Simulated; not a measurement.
# B4Ho2, PBE: a self-consistent calculation at fixed positions

Program: an electronic-structure code (development build), plane waves with its own PAW datasets. The cell is strained, with displaced atoms. It was generated, and needn't be a real material.

## Input

Lengths are in Å, energies in eV and positions fractional. Keys for the starting density, mixing and convergence are left out.

```yaml
crystal:
  lattice:
    - [3.482194, 0.206294, -3.984636]
    - [-1.614401, 2.680783, -0.04471]
    - [3.227356, -0.060832, 3.765354]
  atoms:
    - { symbol: B, position: [0.44393, 0.669651, 0.948391] }
    - { symbol: B, position: [0.913801, 0.65057, 0.437419] }
    - { symbol: B, position: [0.045189, 0.310272, 0.577458] }
    - { symbol: B, position: [0.600762, 0.289465, 0.05638] }
    - { symbol: Ho, position: [0.96922, 0.995493, 0.992097] }
    - { symbol: Ho, position: [0.510988, 0.974862, 0.505349] }
kpoints:
  mp_grid: { grid: [4, 7, 4], shift: [0.5, 0.0, 0.5] }
magnetization:
  spin_polarized: false
scf:
  occupations: { method: fermi_dirac }
  lower_state_search: "off"
hamiltonian:
  pseudopotentials: { kind: paw }
  xc: pbe
basis:
  ecutwfc: 420
```

## Result

- Free energy: -23259.3107 eV per cell, -3876.5518 eV per atom (its zero depends on the PAW datasets)
- Energy extrapolated to zero smearing: -23258.7379 eV per cell
- Valence electrons: 54
- k-points at the start of the run: 56
- Spin: not polarised

Electrons near each atom are the smooth valence density's integral over a sphere (radii in Å: B 1.15, Ho 1.40). The spheres may overlap, only waves up to 11 Å⁻¹ are summed, and the values aren't ionic charges.

| Atom | Electrons |
|---|---|
| B 1 | 3.00 |
| B 2 | 3.13 |
| B 3 | 3.02 |
| B 4 | 3.15 |
| Ho 5 | 19.30 |
| Ho 6 | 19.25 |

Long-wave Fourier components of the smooth valence density, as the integral over the cell of the density times exp(-iG·r), in electrons:

| h k l | d, Å | Re | Im |
|---|---|---|---|
| 1 0 0 | 4.859 | -0.10 | 5.71 |
| 0 0 1 | 4.449 | 0.18 | 1.57 |
| 1 0 -1 | 3.862 | 23.8 | 1.51 |
| 0 1 -1 | 2.929 | 0.30 | -2.84 |
| 1 0 1 | 2.902 | 22.4 | 1.99 |
| 1 -1 0 | 2.868 | -0.45 | 5.19 |
| 1 -1 1 | 2.797 | 23.2 | -0.22 |
| 0 1 0 | 2.710 | 23.1 | 2.09 |
| 2 0 -1 | 2.438 | -0.82 | 4.06 |
| 2 0 0 | 2.429 | 24.3 | 2.78 |
| 1 1 -1 | 2.294 | 23.0 | 3.41 |
| 2 -1 0 | 2.284 | 21.8 | 0.31 |
| 1 0 -2 | 2.277 | -0.21 | 1.52 |
| 0 1 -2 | 2.247 | 21.9 | 1.81 |

This state isn't known to be the ground state. Spin polarisation was switched off, and a magnetic state may lie much lower.
